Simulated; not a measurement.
# I8Zr4, r2SCAN: a self-consistent calculation at fixed positions

Program: an electronic-structure code (development build), plane waves with its own PAW datasets. The cell is a slab in vacuum. It was generated, and needn't be a real material.

## Input

Lengths are in Å, energies in eV and positions fractional. Keys for the starting density, mixing and convergence are left out.

```yaml
crystal:
  lattice:
    - [6.780668, 0.0, 0.0]
    - [-1.465858, -14.778843, 0.0]
    - [0.0, 0.0, 12.479273]
  atoms:
    - { symbol: I, position: [0.06715, 0.862108, 0.080896] }
    - { symbol: I, position: [0.946495, 0.116474, 0.219221] }
    - { symbol: I, position: [0.434514, 0.144958, 0.06986] }
    - { symbol: I, position: [0.537615, 0.85313, 0.228612] }
    - { symbol: Zr, position: [0.733998, 0.991611, 0.071052] }
    - { symbol: Zr, position: [0.334875, 0.006891, 0.226015] }
    - { symbol: Zr, position: [0.1754, 0.509311, 0.052031] }
    - { symbol: Zr, position: [0.825335, 0.506395, 0.220917] }
    - { symbol: I, position: [0.594916, 0.619183, 0.089525] }
    - { symbol: I, position: [0.359632, 0.379685, 0.23623] }
    - { symbol: I, position: [0.900138, 0.370731, 0.089496] }
    - { symbol: I, position: [0.085792, 0.647386, 0.231089] }
kpoints:
  mp_grid: { grid: [3, 2, 1], shift: [0.5, 0.0, 0.0] }
magnetization:
  spin_polarized: false
scf:
  occupations: { method: fermi_dirac, width: 0.0456 }
  lower_state_search: "off"
hamiltonian:
  pseudopotentials: { kind: paw }
  xc: r2scan
basis:
  ecutwfc: 500
```

## Result

- Free energy: -77005.5866 eV per cell, -6417.1322 eV per atom (its zero depends on the PAW datasets)
- Energy extrapolated to zero smearing: -77005.5753 eV per cell
- Valence electrons: 184
- k-points at the start of the run: 4
- Spin: not polarised

Electrons near each atom are the smooth valence density's integral over a sphere (radii in Å: I 1.40, Zr 1.40). The spheres may overlap, only waves up to 11 Å⁻¹ are summed, and the values aren't ionic charges.

| Atom | Electrons |
|---|---|
| I 1 | 15.09 |
| I 2 | 15.11 |
| I 3 | 15.10 |
| I 4 | 15.14 |
| Zr 5 | 9.82 |
| Zr 6 | 9.86 |
| Zr 7 | 9.92 |
| Zr 8 | 10.05 |
| I 9 | 15.13 |
| I 10 | 15.07 |
| I 11 | 15.24 |
| I 12 | 15.19 |

Long-wave Fourier components of the smooth valence density, as the integral over the cell of the density times exp(-iG·r), in electrons:

| h k l | d, Å | Re | Im |
|---|---|---|---|
| 0 1 0 | 14.779 | -2.36 | 4.01 |
| 0 0 1 | 12.479 | 90.5 | -129 |
| 0 1 1 | 9.535 | 3.83 | 1.55 |
| 0 1 -1 | 9.535 | -5.14 | -1.62 |
| 0 2 0 | 7.389 | 29.0 | -1.39 |
| 1 0 0 | 6.748 | 5.52 | -4.57 |
| 1 -1 0 | 6.381 | -11.2 | -0.20 |
| 0 2 1 | 6.358 | 15.4 | -20.6 |
| 0 2 -1 | 6.358 | 15.7 | 16.6 |
| 0 0 2 | 6.240 | -31.8 | -87.1 |
| 1 0 1 | 5.936 | -1.46 | 0.28 |
| 1 0 -1 | 5.936 | 9.45 | 7.78 |
| 1 1 0 | 5.921 | -13.8 | 0.76 |
| 0 1 2 | 5.748 | 1.64 | -4.45 |

This state isn't known to be the ground state.
